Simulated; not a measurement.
# Be2Li2P2, r2SCAN: a self-consistent calculation at fixed positions

Program: an electronic-structure code (development build), plane waves with its own PAW datasets. The cell is a slab in vacuum. It was generated, and needn't be a real material.

## Input

Lengths are in Å, energies in eV and positions fractional. Keys for the starting density, mixing and convergence are left out.

```yaml
crystal:
  lattice:
    - [3.561347, 0.0, 0.0]
    - [-0.055861, -3.579258, 0.0]
    - [0.0, 0.0, 21.10740626]
  atoms:
    - { symbol: Be, position: [0.004504, 0.075686, 0.49798423] }
    - { symbol: Be, position: [0.489173, 0.574317, 0.49755602] }
    - { symbol: Li, position: [0.004465, 0.520078, 0.40270225] }
    - { symbol: Li, position: [0.497871, 0.119034, 0.59729775] }
    - { symbol: P, position: [0.993961, 0.597228, 0.56185481] }
    - { symbol: P, position: [0.495128, 0.03763, 0.43474181] }
kpoints:
  mp_grid: { grid: [5, 5, 1], shift: [0.0, 0.0, 0.0] }
magnetization:
  spin_polarized: false
scf:
  occupations: { method: fermi_dirac }
  lower_state_search: "off"
hamiltonian:
  pseudopotentials: { kind: paw }
  xc: r2scan
efield:
  axis: 3
  dipole_correction: true
  amplitude: 0.072
basis:
  ecutwfc: 500
```

## Result

- Free energy: -2118.4500 eV per cell, -353.0750 eV per atom (its zero depends on the PAW datasets)
- Energy extrapolated to zero smearing: -2118.4500 eV per cell
- Valence electrons: 20
- k-points at the start of the run: 13
- Spin: not polarised

Electrons near each atom are the smooth valence density's integral over a sphere (radii in Å: Be 1.31, Li 1.40, P 1.39). The spheres may overlap, only waves up to 11 Å⁻¹ are summed, and the values aren't ionic charges.

| Atom | Electrons |
|---|---|
| Be 1 | 2.24 |
| Be 2 | 2.26 |
| Li 3 | 2.70 |
| Li 4 | 2.65 |
| P 5 | 4.77 |
| P 6 | 4.79 |

Long-wave Fourier components of the smooth valence density, as its integral over the cell times exp(-iG·r), in electrons:

| h k l | d, Å | Re | Im |
|---|---|---|---|
| 0 0 1 | 21.107 | -17.8 | -0.16 |
| 0 0 2 | 10.554 | 12.1 | 0.25 |
| 0 0 3 | 7.036 | -4.98 | -0.23 |
| 0 0 4 | 5.277 | -1.23 | 0.12 |
| 0 0 5 | 4.221 | 4.92 | 0.00 |
| 0 1 0 | 3.579 | -0.13 | -0.24 |
| 1 0 0 | 3.561 | 0.00 | -0.16 |
| 0 1 1 | 3.529 | 0.17 | 0.20 |
| 0 1 -1 | 3.529 | 0.02 | 0.04 |
| 0 0 6 | 3.518 | -5.65 | -0.10 |
| 1 0 1 | 3.511 | -0.11 | -0.05 |
| 1 0 -1 | 3.511 | 0.07 | 0.33 |
| 0 1 2 | 3.390 | -0.06 | 0.21 |
| 0 1 -2 | 3.390 | 0.06 | 0.18 |

This state isn't known to be the ground state.
